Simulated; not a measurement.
# MoO6CoSr2, r2SCAN: a self-consistent calculation at fixed positions

Program: an electronic-structure code (development build), plane waves with its own PAW datasets. The cell is a slab in vacuum. It was generated, and needn't be a real material.

## Input

Lengths are in Å, energies in eV and positions fractional. Keys for the starting density, mixing and convergence are left out.

```yaml
crystal:
  lattice:
    - [5.550377, 0.0, 0.0]
    - [-2.706957, -4.752638, 0.0]
    - [0.0, 0.0, 20.55004345]
  atoms:
    - { symbol: Mo, position: [0.098201, 0.871081, 0.4785693], spin: 0.0 }
    - { symbol: O, position: [0.335829, 0.211267, 0.42298845], spin: 0.6 }
    - { symbol: O, position: [0.474438, 0.048588, 0.53416109], spin: 0.6 }
    - { symbol: O, position: [0.001003, 0.562594, 0.53004465], spin: 0.6 }
    - { symbol: O, position: [0.818367, 0.740213, 0.42839146], spin: 0.6 }
    - { symbol: O, position: [0.978745, 0.064832, 0.53144174], spin: 0.6 }
    - { symbol: O, position: [0.328108, 0.740353, 0.41362443], spin: 0.6 }
    - { symbol: Co, position: [0.818104, 0.257423, 0.58637557], spin: -3.0 }
    - { symbol: Sr, position: [0.480703, 0.576224, 0.5367964], spin: 0.6 }
    - { symbol: Sr, position: [0.787681, 0.21099, 0.41906716], spin: 0.6 }
kpoints:
  mp_grid: { grid: [4, 4, 1], shift: [0.5, 0.5, 0.0] }
magnetization:
  spin_polarized: true
scf:
  occupations: { method: fermi_dirac, width: 0.0371 }
  lower_state_search: "off"
hamiltonian:
  pseudopotentials: { kind: paw }
  xc: r2scan
efield:
  axis: 3
  dipole_correction: true
  amplitude: 0.246
basis:
  ecutwfc: 500
```

## Result

- Free energy: -20623.2352 eV per cell, -2062.3235 eV per atom (its zero depends on the PAW datasets)
- Valence electrons: 87
- Spin: collinear
- Total spin moment of the cell: about -2.0 μB

Electrons near each atom are the smooth valence density's integral over a sphere (radii in Å: Mo 1.40, O 0.95, Co 1.39, Sr 1.40). The spheres may overlap, only waves up to 11 Å⁻¹ are summed, and the values aren't ionic charges. The spin moments are the program's own, from other spheres that don't overlap.

| Atom | Electrons | Spin moment, μB |
|---|---|---|
| Mo 1 | 14.01 | -0.03 |
| O 2 | 5.58 | 0.20 |
| O 3 | 5.67 | -0.11 |
| O 4 | 5.83 | -0.05 |
| O 5 | 5.82 | -0.01 |
| O 6 | 5.78 | -0.04 |
| O 7 | 5.50 | 0.38 |
| Co 8 | 16.61 | -2.03 |
| Sr 9 | 7.98 | 0.00 |
| Sr 10 | 7.98 | 0.00 |

Long-wave Fourier components of the smooth valence density, as the integral over the cell of the density times exp(-iG·r), in electrons:

| h k l | d, Å | Re | Im |
|---|---|---|---|
| 0 0 1 | 20.550 | -79.5 | -0.69 |
| 0 0 2 | 10.275 | 59.4 | 0.65 |
| 0 0 3 | 6.850 | -32.9 | 0.58 |
| 0 0 4 | 5.138 | 7.20 | -2.93 |
| 1 0 0 | 4.823 | 11.6 | 8.21 |
| 1 -1 0 | 4.763 | -13.9 | -3.17 |
| 0 1 0 | 4.753 | 8.09 | -6.72 |
| 1 0 1 | 4.695 | -17.9 | -3.91 |
| 1 0 -1 | 4.695 | -4.07 | -8.72 |
| 1 -1 1 | 4.640 | 6.86 | -1.72 |
| 1 -1 -1 | 4.640 | 15.9 | 9.65 |
| 0 1 1 | 4.630 | 0.04 | 2.16 |
| 0 1 -1 | 4.630 | -15.6 | 7.12 |
| 1 0 2 | 4.366 | 20.9 | -2.40 |

This state isn't known to be the ground state.
